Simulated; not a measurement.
# Er3GdF12, a composed functional: a self-consistent calculation at fixed positions

Program: an electronic-structure code (development build), plane waves with its own PAW datasets. The cell is a crystal's, with a point defect. It was generated, and needn't be a real material.

## Input

Lengths are in Å, energies in eV and positions fractional. Keys for the starting density, mixing and convergence are left out.

```yaml
crystal:
  lattice:
    - [6.324464, -0.049707, 0.058959]
    - [-0.053572, 6.755019, 0.064871]
    - [0.040646, 0.041495, 4.324535]
  atoms:
    - { symbol: Er, position: [0.3938, 0.2488, 0.074148] }
    - { symbol: Gd, position: [0.13758, 0.726858, 0.58118] }
    - { symbol: Er, position: [0.860306, 0.261506, 0.468532] }
    - { symbol: Er, position: [0.648176, 0.733835, 0.954219] }
    - { symbol: F, position: [0.538102, 0.244013, 0.596735] }
    - { symbol: F, position: [0.981146, 0.747905, 0.091931] }
    - { symbol: F, position: [0.027554, 0.255623, 0.895707] }
    - { symbol: F, position: [0.490426, 0.748283, 0.405895] }
    - { symbol: F, position: [0.158529, 0.065732, 0.380273] }
    - { symbol: F, position: [0.330291, 0.925974, 0.87761] }
    - { symbol: F, position: [0.673441, 0.428896, 0.090345] }
    - { symbol: F, position: [0.833018, 0.563495, 0.617825] }
    - { symbol: F, position: [0.828983, 0.94416, 0.623199] }
    - { symbol: F, position: [0.667277, 0.053975, 0.142241] }
    - { symbol: F, position: [0.345584, 0.575289, 0.897446] }
    - { symbol: F, position: [0.158345, 0.452562, 0.357052] }
kpoints:
  mp_grid: { grid: [3, 3, 4], shift: [0.0, 0.0, 0.5] }
magnetization:
  spin_polarized: false
scf:
  occupations: { method: fermi_dirac, width: 0.0101 }
hamiltonian:
  pseudopotentials: { kind: paw }
  xc: { exchange: r2scan, correlation: pbe }
basis:
  ecutwfc: 500
```

## Result

- Free energy: -55367.4284 eV per cell, -3460.4643 eV per atom (its zero depends on the PAW datasets)
- Energy extrapolated to zero smearing: -55367.4108 eV per cell
- Valence electrons: 168
- k-points at the start of the run: 18
- Spin: not polarised

Electrons near each atom are the smooth valence density's integral over a sphere (radii in Å: Er 1.40, Gd 1.40, F 0.96). The spheres may overlap, only waves up to 11 Å⁻¹ are summed, and the values aren't ionic charges.

| Atom | Electrons |
|---|---|
| Er 1 | 19.86 |
| Gd 2 | 15.80 |
| Er 3 | 19.99 |
| Er 4 | 19.98 |
| F 5 | 6.82 |
| F 6 | 6.80 |
| F 7 | 6.78 |
| F 8 | 6.79 |
| F 9 | 6.78 |
| F 10 | 6.79 |
| F 11 | 6.85 |
| F 12 | 6.86 |
| F 13 | 6.80 |
| F 14 | 6.81 |
| F 15 | 6.84 |
| F 16 | 6.83 |

Long-wave Fourier components of the smooth valence density, as its integral over the cell times exp(-iG·r), in electrons:

| h k l | d, Å | Re | Im |
|---|---|---|---|
| 0 1 0 | 6.753 | -5.32 | -3.04 |
| 1 0 0 | 6.323 | -3.98 | 8.41 |
| 1 -1 0 | 4.653 | -1.89 | -0.55 |
| 1 1 0 | 4.579 | -1.50 | -0.88 |
| 0 0 1 | 4.323 | 4.56 | -0.03 |
| 0 1 1 | 3.674 | -20.5 | 5.77 |
| 0 1 -1 | 3.610 | 18.4 | 7.92 |
| 1 0 1 | 3.601 | -37.5 | 1.52 |
| 1 0 -1 | 3.538 | -32.6 | -6.58 |
| 0 2 0 | 3.377 | -47.5 | -5.29 |
| 1 1 1 | 3.187 | -22.2 | 7.32 |
| 1 -1 1 | 3.168 | 31.4 | -9.31 |
| 1 -1 -1 | 3.166 | 33.7 | -4.83 |
| 2 0 0 | 3.162 | -5.36 | 1.38 |

This state isn't known to be the ground state.
